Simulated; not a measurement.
# La2Fe2As2O2, r2SCAN +U: a self-consistent calculation at fixed positions

Program: an electronic-structure code (development build), plane waves with its own PAW datasets. The cell matches entry 4107570 of the Crystallography Open Database, at 0.974 times its volume per atom.

## Input

Lengths are in Å, energies in eV and positions fractional. Keys for the starting density, mixing and convergence are left out.

```yaml
crystal:
  lattice:
    - [4.00053969, 0.0, 0.0]
    - [0.0, 4.00053969, 0.0]
    - [0.0, 0.0, 8.66554095]
  atoms:
    - { symbol: La, position: [0.25, 0.25, 0.14154] }
    - { symbol: La, position: [0.75, 0.75, 0.85846] }
    - { symbol: Fe, position: [0.75, 0.25, 0.5], spin: 4.0 }
    - { symbol: Fe, position: [0.25, 0.75, 0.5], spin: -4.0 }
    - { symbol: As, position: [0.25, 0.25, 0.6512] }
    - { symbol: As, position: [0.75, 0.75, 0.3488] }
    - { symbol: O, position: [0.75, 0.25, 0.0] }
    - { symbol: O, position: [0.25, 0.75, 0.0] }
kpoints:
  mp_grid: { grid: [5, 5, 2], shift: [0.0, 0.0, 0.0] }
magnetization:
  spin_polarized: true
scf:
  occupations: { method: fermi_dirac, width: 0.0422 }
hamiltonian:
  pseudopotentials: { kind: paw }
  xc: r2scan
  hubbard:
    projectors: all-electron-ortho-atomic
    sites: [{ species: Fe, l: d, u_eff: 5.19 }]
basis:
  ecutwfc: 500
```

## Result

- Free energy: -32373.3090 eV per cell, -4046.6636 eV per atom (its zero depends on the PAW datasets)
- Energy extrapolated to zero smearing: -32373.3090 eV per cell
- Valence electrons: 96
- k-points at the start of the run: 12
- Spin: collinear
- Total spin moment of the cell: about 0.0 μB

Electrons near each atom are the smooth valence density's integral over a sphere (radii in Å: La 1.40, Fe 1.40, As 1.40, O 0.95). The spheres may overlap, only waves up to 11 Å⁻¹ are summed, and the values aren't ionic charges. The spin moments are the program's own, from other spheres that don't overlap.

| Atom | Electrons | Spin moment, μB |
|---|---|---|
| La 1 | 8.30 | 0.00 |
| La 2 | 8.30 | 0.00 |
| Fe 3 | 15.67 | 3.26 |
| Fe 4 | 15.67 | -3.26 |
| As 5 | 14.57 | 0.00 |
| As 6 | 14.57 | 0.00 |
| O 7 | 5.78 | 0.00 |
| O 8 | 5.78 | 0.00 |

Long-wave Fourier components of the smooth valence density, as its integral over the cell times exp(-iG·r), in electrons:

| h k l | d, Å | Re | Im |
|---|---|---|---|
| 0 0 1 | 8.665 | -23.3 | 0.00 |
| 0 0 2 | 4.333 | 26.8 | 0.00 |
| 0 1 1 | 3.632 | 10.3 | 0.00 |
| 0 1 -1 | 3.632 | -10.3 | 0.00 |
| 1 0 1 | 3.632 | 10.3 | 0.00 |
| 1 0 -1 | 3.632 | -10.3 | 0.00 |
| 0 1 2 | 2.939 | -26.6 | 0.00 |
| 0 1 -2 | 2.939 | 26.6 | 0.00 |
| 1 0 2 | 2.939 | -26.6 | 0.00 |
| 1 0 -2 | 2.939 | 26.6 | 0.00 |
| 0 0 3 | 2.889 | -1.03 | 0.00 |
| 1 1 0 | 2.829 | 4.12 | 0.00 |
| 1 -1 0 | 2.829 | -4.12 | 0.00 |
| 1 1 1 | 2.689 | -6.10 | 0.00 |

This state isn't known to be the ground state.
